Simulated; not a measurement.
# Te2Rb4O6F, r2SCAN: a self-consistent calculation at fixed positions

Program: an electronic-structure code (development build), plane waves with its own PAW datasets. The cell is a crystal's, with a point defect. It was generated, and needn't be a real material.

## Input

Lengths are in Å, energies in eV and positions fractional. Keys for the starting density, mixing and convergence are left out.

```yaml
crystal:
  lattice:
    - [-0.045037, 6.249864, 0.07409]
    - [5.509281, -3.163992, 0.12189]
    - [-0.211819, -0.085638, -7.478291]
  atoms:
    - { symbol: Te, position: [0.34372, 0.688162, 0.646775] }
    - { symbol: Te, position: [0.654601, 0.318985, 0.344329] }
    - { symbol: Rb, position: [0.655212, 0.325798, 0.865048] }
    - { symbol: Rb, position: [0.32007, 0.671315, 0.135394] }
    - { symbol: O, position: [0.774749, 0.548766, 0.554569] }
    - { symbol: O, position: [0.234934, 0.469487, 0.436815] }
    - { symbol: Rb, position: [0.993934, 0.000907, 0.488603] }
    - { symbol: Rb, position: [0.032051, 0.019585, 0.005757] }
    - { symbol: O, position: [0.181023, 0.811686, 0.758257] }
    - { symbol: O, position: [0.408222, 0.223803, 0.229653] }
    - { symbol: O, position: [0.830233, 0.204937, 0.219755] }
    - { symbol: O, position: [0.632605, 0.80859, 0.771798] }
    - { symbol: F, position: [0.51207, 0.028916, 0.483005] }
kpoints:
  mp_grid: { grid: [4, 4, 3], shift: [0.5, 0.0, 0.5] }
magnetization:
  spin_polarized: false
scf:
  occupations: { method: fermi_dirac, width: 0.0111 }
  lower_state_search: "off"
hamiltonian:
  pseudopotentials: { kind: paw }
  xc: r2scan
basis:
  ecutwfc: 500
```

## Result

- Free energy: -31316.6301 eV per cell, -2408.9715 eV per atom (its zero depends on the PAW datasets)
- Energy extrapolated to zero smearing: -31316.6261 eV per cell
- Valence electrons: 111
- k-points at the start of the run: 24
- Spin: not polarised

Electrons near each atom are the smooth valence density's integral over a sphere (radii in Å: Te 1.40, Rb 1.40, O 0.95, F 0.96). The spheres may overlap, only waves up to 11 Å⁻¹ are summed, and the values aren't ionic charges.

| Atom | Electrons |
|---|---|
| Te 1 | 15.16 |
| Te 2 | 15.98 |
| Rb 3 | 7.48 |
| Rb 4 | 7.49 |
| O 5 | 5.62 |
| O 6 | 5.66 |
| Rb 7 | 7.53 |
| Rb 8 | 7.53 |
| O 9 | 5.80 |
| O 10 | 6.13 |
| O 11 | 5.75 |
| O 12 | 5.77 |
| F 13 | 6.80 |

Long-wave Fourier components of the smooth valence density, as its integral over the cell times exp(-iG·r), in electrons:

| h k l | d, Å | Re | Im |
|---|---|---|---|
| 0 0 1 | 7.467 | -21.1 | -2.14 |
| 0 1 0 | 5.480 | -1.18 | -1.72 |
| 1 -1 0 | 5.464 | -15.7 | -1.90 |
| 1 0 0 | 5.393 | -16.1 | -0.31 |
| 0 1 -1 | 4.544 | 37.9 | -2.83 |
| 1 0 -1 | 4.477 | 0.90 | -1.29 |
| 1 -1 1 | 4.426 | 0.70 | 0.70 |
| 1 -1 -1 | 4.393 | 14.4 | -0.72 |
| 0 1 1 | 4.301 | -24.7 | -0.32 |
| 1 0 1 | 4.274 | 14.8 | -0.59 |
| 0 0 2 | 3.734 | -4.42 | 0.38 |
| 1 -2 0 | 3.175 | 28.8 | 0.08 |
| 0 1 -2 | 3.171 | -16.1 | -0.93 |
| 1 0 -2 | 3.143 | 27.0 | 0.83 |

This state isn't known to be the ground state.
